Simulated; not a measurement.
# LaO2, PBEsol: a self-consistent calculation at fixed positions

Program: an electronic-structure code (development build), plane waves with its own PAW datasets. The cell is a known structure type with other elements put in, then strained and with its atoms displaced. It was generated, and needn't be a real material.

## Input

Lengths are in Å, energies in eV and positions fractional. Keys for the starting density, mixing and convergence are left out.

```yaml
crystal:
  lattice:
    - [-0.013194, 2.970587, 2.884624]
    - [2.908733, 0.045643, 2.825787]
    - [2.860481, 2.863497, 0.093895]
  atoms:
    - { symbol: La, position: [0.013667, 0.028926, 0.027162] }
    - { symbol: O, position: [0.310264, 0.160841, 0.301495] }
    - { symbol: O, position: [0.78871, 0.840646, 0.757591] }
kpoints:
  mp_grid: { grid: [5, 6, 6], shift: [0.5, 0.0, 0.0] }
magnetization:
  spin_polarized: false
scf:
  occupations: { method: fermi_dirac, width: 0.0191 }
  lower_state_search: "off"
hamiltonian:
  pseudopotentials: { kind: paw }
  xc: pbesol
basis:
  ecutwfc: 420
```

## Result

- Free energy: -7285.3619 eV per cell, -2428.4540 eV per atom (its zero depends on the PAW datasets)
- Energy extrapolated to zero smearing: -7285.3591 eV per cell
- Valence electrons: 23
- k-points at the start of the run: 92
- Spin: not polarised

Electrons near each atom are the smooth valence density's integral over a sphere (radii in Å: La 1.40, O 0.95). The spheres may overlap, only waves up to 11 Å⁻¹ are summed, and the values aren't ionic charges.

| Atom | Electrons |
|---|---|
| La 1 | 8.33 |
| O 2 | 5.55 |
| O 3 | 5.55 |

Long-wave Fourier components of the smooth valence density, as its integral over the cell times exp(-iG·r), in electrons:

| h k l | d, Å | Re | Im |
|---|---|---|---|
| 1 0 0 | 3.375 | 4.24 | -0.23 |
| 1 1 1 | 3.356 | 1.42 | -0.43 |
| 0 1 0 | 3.282 | 9.74 | -0.88 |
| 0 0 1 | 3.210 | 3.21 | -0.53 |
| 1 0 1 | 2.891 | -3.82 | 3.11 |
| 0 1 1 | 2.890 | -4.27 | 0.19 |
| 1 1 0 | 2.805 | -3.70 | 1.39 |
| 2 1 1 | 2.069 | 5.54 | -5.19 |
| 1 -1 0 | 2.067 | 6.39 | -1.35 |
| 1 2 1 | 2.026 | 4.44 | -2.65 |
| 1 1 2 | 2.022 | 5.78 | -4.60 |
| 1 0 -1 | 2.000 | 7.41 | -0.64 |
| 0 1 -1 | 1.961 | 5.64 | 0.77 |
| 2 0 1 | 1.774 | 1.64 | -1.23 |

This state isn't known to be the ground state.
